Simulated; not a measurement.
# INaO4Ag2, r2SCAN: a self-consistent calculation at fixed positions

Program: an electronic-structure code (development build), plane waves with its own PAW datasets. The cell is a crystal's, with a point defect. It was generated, and needn't be a real material.

## Input

Lengths are in Å, energies in eV and positions fractional. Keys for the starting density, mixing and convergence are left out.

```yaml
crystal:
  lattice:
    - [4.704774, 2.860789, 0.068833]
    - [-1.560368, 2.847123, -0.02368]
    - [-1.478357, 0.94558, 6.105467]
  atoms:
    - { symbol: I, position: [0.988471, 0.965056, 0.012626] }
    - { symbol: Na, position: [0.521515, 0.488267, 0.017474] }
    - { symbol: O, position: [0.072521, 0.688625, 0.670896] }
    - { symbol: O, position: [0.632737, 0.148431, 0.660531] }
    - { symbol: O, position: [0.396579, 0.69085, 0.347614] }
    - { symbol: O, position: [0.901583, 0.389697, 0.30546] }
    - { symbol: Ag, position: [0.256761, 0.213518, 0.473532] }
    - { symbol: Ag, position: [0.760663, 0.725713, 0.560645] }
kpoints:
  mp_grid: { grid: [4, 6, 3], shift: [0.0, 0.0, 0.5] }
magnetization:
  spin_polarized: false
scf:
  occupations: { method: methfessel_paxton, width: 0.083 }
  lower_state_search: "off"
hamiltonian:
  pseudopotentials: { kind: paw }
  xc: r2scan
basis:
  ecutwfc: 500
```

## Result

- Free energy: -26486.1390 eV per cell, -3310.7674 eV per atom (its zero depends on the PAW datasets)
- Energy extrapolated to zero smearing: -26486.1388 eV per cell
- Valence electrons: 88
- k-points at the start of the run: 38
- Spin: not polarised

Electrons near each atom are the smooth valence density's integral over a sphere (radii in Å: I 1.40, Na 1.40, O 0.95, Ag 1.40). The spheres may overlap, only waves up to 11 Å⁻¹ are summed, and the values aren't ionic charges.

| Atom | Electrons |
|---|---|
| I 1 | 14.97 |
| Na 2 | 8.25 |
| O 3 | 5.69 |
| O 4 | 5.76 |
| O 5 | 5.69 |
| O 6 | 5.52 |
| Ag 7 | 18.55 |
| Ag 8 | 19.14 |

Long-wave Fourier components of the smooth valence density, as its integral over the cell times exp(-iG·r), in electrons:

| h k l | d, Å | Re | Im |
|---|---|---|---|
| 0 0 1 | 6.127 | -20.6 | 1.21 |
| 1 0 0 | 5.459 | 7.99 | 3.57 |
| 1 0 -1 | 4.352 | 14.7 | 1.84 |
| 1 0 1 | 3.846 | -3.42 | 3.46 |
| 0 1 0 | 3.147 | 0.23 | 3.83 |
| 0 1 1 | 3.123 | -2.67 | 5.06 |
| 0 0 2 | 3.063 | 28.4 | -8.34 |
| 1 0 -2 | 2.825 | -13.5 | -0.14 |
| 1 1 0 | 2.817 | -4.40 | 1.15 |
| 2 0 0 | 2.729 | -3.52 | 2.56 |
| 1 1 1 | 2.722 | 22.3 | -1.10 |
| 1 -1 -1 | 2.700 | -7.08 | 2.40 |
| 1 -1 0 | 2.644 | 24.7 | -7.01 |
| 2 0 -1 | 2.616 | 21.5 | 1.30 |

This state isn't known to be the ground state.
